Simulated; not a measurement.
# Cl6Co2Cs2, a composed functional: a self-consistent calculation at fixed positions

Program: an electronic-structure code (development build), plane waves with its own PAW datasets. The cell is a known structure type with other elements put in, at an estimated volume. It was generated, and needn't be a real material.

## Input

Lengths are in Å, energies in eV and positions fractional. Keys for the starting density, mixing and convergence are left out.

```yaml
crystal:
  lattice:
    - [3.61937894, 6.26894702, 0.0]
    - [-3.61937894, 6.26894702, 0.0]
    - [0.0, 0.0, 6.20655711]
  atoms:
    - { symbol: Cl, position: [0.1614, 0.6772, 0.2715] }
    - { symbol: Cl, position: [0.3228, 0.8386, 0.7715] }
    - { symbol: Cl, position: [0.1614, 0.1614, 0.2715] }
    - { symbol: Cl, position: [0.8386, 0.3228, 0.7715] }
    - { symbol: Cl, position: [0.6772, 0.1614, 0.2715] }
    - { symbol: Cl, position: [0.8386, 0.8386, 0.7715] }
    - { symbol: Co, position: [0.0, 0.0, 0.9954] }
    - { symbol: Co, position: [0.0, 0.0, 0.4954] }
    - { symbol: Cs, position: [0.3333, 0.3334, 0.75] }
    - { symbol: Cs, position: [0.6666, 0.6667, 0.25] }
kpoints:
  mp_grid: { grid: [3, 3, 3], shift: [0.0, 0.0, 0.5] }
magnetization:
  spin_polarized: false
scf:
  occupations: { method: fermi_dirac, width: 0.0298 }
  lower_state_search: "off"
hamiltonian:
  pseudopotentials: { kind: paw }
  xc:
    exchange: { pbe: { weight: 1.0, kappa: 1.165, mu: 0.1159 } }
    correlation: pbesol
basis:
  ecutwfc: 420
```

## Result

- Free energy: -27708.5211 eV per cell, -2770.8521 eV per atom (its zero depends on the PAW datasets)
- Energy extrapolated to zero smearing: -27708.4847 eV per cell
- Valence electrons: 94
- k-points at the start of the run: 10
- Spin: not polarised

Electrons near each atom are the smooth valence density's integral over a sphere (radii in Å: Cl 1.28, Co 1.39, Cs 1.40). The spheres may overlap, only waves up to 11 Å⁻¹ are summed, and the values aren't ionic charges.

| Atom | Electrons |
|---|---|
| Cl 1 | 6.14 |
| Cl 2 | 6.14 |
| Cl 3 | 6.14 |
| Cl 4 | 6.14 |
| Cl 5 | 6.14 |
| Cl 6 | 6.14 |
| Co 7 | 16.10 |
| Co 8 | 16.10 |
| Cs 9 | 6.68 |
| Cs 10 | 6.68 |

Long-wave Fourier components of the smooth valence density, as its integral over the cell times exp(-iG·r), in electrons:

| h k l | d, Å | Re | Im |
|---|---|---|---|
| 1 0 0 | 6.269 | 31.9 | 0.00 |
| 0 1 0 | 6.269 | 31.9 | 0.00 |
| 1 1 0 | 6.269 | 31.9 | 0.00 |
| 1 0 1 | 4.411 | 0.89 | 1.12 |
| 1 0 -1 | 4.411 | -0.89 | 1.12 |
| 0 1 1 | 4.411 | 0.89 | 1.12 |
| 0 1 -1 | 4.411 | -0.89 | 1.12 |
| 1 1 1 | 4.411 | -0.90 | -1.12 |
| 1 1 -1 | 4.411 | 0.90 | -1.12 |
| 1 -1 0 | 3.619 | 26.5 | 0.01 |
| 2 1 0 | 3.619 | 26.5 | 0.00 |
| 1 2 0 | 3.619 | 26.5 | 0.00 |
| 2 0 0 | 3.135 | 11.2 | 0.00 |
| 0 2 0 | 3.135 | 11.2 | 0.00 |

This state isn't known to be the ground state.
